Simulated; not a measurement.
# PbS, HSE06: a self-consistent calculation at fixed positions

Program: an electronic-structure code (development build), plane waves with its own PAW datasets. The cell is a known structure type with other elements put in, at an estimated volume. It was generated, and needn't be a real material.

## Input

Lengths are in Å, energies in eV and positions fractional. Keys for the starting density, mixing and convergence are left out.

```yaml
crystal:
  lattice:
    - [0.0, 2.948497, 2.948497]
    - [2.948497, 0.0, 2.948497]
    - [2.948497, 2.948497, 0.0]
  atoms:
    - { symbol: Pb, position: [0.0, 0.0, 0.0] }
    - { symbol: S, position: [0.5, 0.5, 0.5] }
kpoints:
  mp_grid: { grid: [3, 3, 3], shift: [0, 0, 0] }
magnetization:
  spin_polarized: false
scf:
  occupations: { method: fermi_dirac }
hamiltonian:
  pseudopotentials: { kind: paw }
  xc: hse06
basis:
  ecutwfc: 420
```

## Result

The hybrid ran on the mesh above. Its free energy and density were then corrected to a 5×5×5 mesh, by adding the change that a PBE run showed between the two meshes.

- Free energy: -12813.6848 eV per cell, -6406.8424 eV per atom (its zero depends on the PAW datasets)
- Valence electrons: 20
- k-points at the start of the run: 4
- Spin: not polarised

Electrons near each atom are the smooth valence density's integral over a sphere (radii in Å: Pb 1.40, S 1.32). The spheres may overlap, only waves up to 11 Å⁻¹ are summed, and the values aren't ionic charges.

| Atom | Electrons |
|---|---|
| Pb 1 | 11.85 |
| S 2 | 5.28 |

Long-wave Fourier components of the smooth valence density, as its integral over the cell times exp(-iG·r), in electrons:

| h k l | d, Å | Re | Im |
|---|---|---|---|
| 0 0 1 | 3.405 | 5.15 | 0.00 |
| 0 1 0 | 3.405 | 5.15 | 0.00 |
| 1 0 0 | 3.405 | 5.15 | 0.00 |
| 1 1 1 | 3.405 | 5.15 | 0.00 |
| 0 1 1 | 2.949 | 9.92 | 0.00 |
| 1 0 1 | 2.949 | 9.92 | 0.00 |
| 1 1 0 | 2.949 | 9.92 | 0.00 |
| 0 1 -1 | 2.085 | 5.56 | 0.00 |
| 1 0 -1 | 2.085 | 5.56 | 0.00 |
| 1 1 2 | 2.085 | 5.56 | 0.00 |
| 1 2 1 | 2.085 | 5.56 | 0.00 |
| 1 -1 0 | 2.085 | 5.56 | 0.00 |
| 2 1 1 | 2.085 | 5.56 | 0.00 |
| 0 1 2 | 1.778 | 3.11 | 0.00 |

This state isn't known to be the ground state.
